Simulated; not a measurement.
# Hg2CuY, PBE: a self-consistent calculation at fixed positions

Program: an electronic-structure code (development build), plane waves with its own PAW datasets. The cell is a known structure type with other elements put in, then strained and with its atoms displaced. It was generated, and needn't be a real material.

## Input

Lengths are in Å, energies in eV and positions fractional. Keys for the starting density, mixing and convergence are left out.

```yaml
crystal:
  lattice:
    - [0.006414, 3.673093, 3.667152]
    - [3.65201, -0.00159, 3.675155]
    - [3.641739, 3.670825, 0.008681]
  atoms:
    - { symbol: Hg, position: [0.74454, 0.755548, 0.754929] }
    - { symbol: Cu, position: [0.497738, 0.515101, 0.495552] }
    - { symbol: "Y", position: [0.261181, 0.262336, 0.237264] }
    - { symbol: Hg, position: [0.992666, 0.005246, 0.018883] }
kpoints:
  mp_grid: { grid: [4, 4, 4], shift: [0.5, 0.0, 0.5] }
magnetization:
  spin_polarized: false
scf:
  occupations: { method: fermi_dirac }
  lower_state_search: "off"
hamiltonian:
  pseudopotentials: { kind: paw }
  xc: pbe
basis:
  ecutwfc: 420
```

## Result

- Free energy: -38101.3534 eV per cell, -9525.3384 eV per atom (its zero depends on the PAW datasets)
- Energy extrapolated to zero smearing: -38101.3206 eV per cell
- Valence electrons: 70
- k-points at the start of the run: 32
- Spin: not polarised

Electrons near each atom are the smooth valence density's integral over a sphere (radii in Å: Hg 1.40, Cu 1.40, Y 1.40). The spheres may overlap, only waves up to 11 Å⁻¹ are summed, and the values aren't ionic charges.

| Atom | Electrons |
|---|---|
| Hg 1 | 18.49 |
| Cu 2 | 18.16 |
| Y 3 | 8.72 |
| Hg 4 | 18.60 |

Long-wave Fourier components of the smooth valence density, as its integral over the cell times exp(-iG·r), in electrons:

| h k l | d, Å | Re | Im |
|---|---|---|---|
| 0 1 0 | 4.235 | -0.84 | 9.55 |
| 1 1 1 | 4.233 | -0.97 | -9.26 |
| 1 0 0 | 4.223 | -1.96 | 8.97 |
| 0 0 1 | 4.219 | 0.05 | 6.20 |
| 1 0 1 | 3.673 | 9.41 | -0.49 |
| 1 1 0 | 3.667 | 9.47 | -0.13 |
| 0 1 1 | 3.644 | 9.28 | -2.31 |
| 2 1 1 | 2.595 | 39.5 | -1.72 |
| 0 1 -1 | 2.595 | 39.4 | -1.44 |
| 1 2 1 | 2.591 | 39.2 | -4.82 |
| 1 -1 0 | 2.588 | 39.3 | 3.11 |
| 1 1 2 | 2.585 | 39.2 | -3.37 |
| 1 0 -1 | 2.579 | 39.1 | 1.66 |
| 1 -1 1 | 2.214 | -3.22 | 3.50 |

This state isn't known to be the ground state.
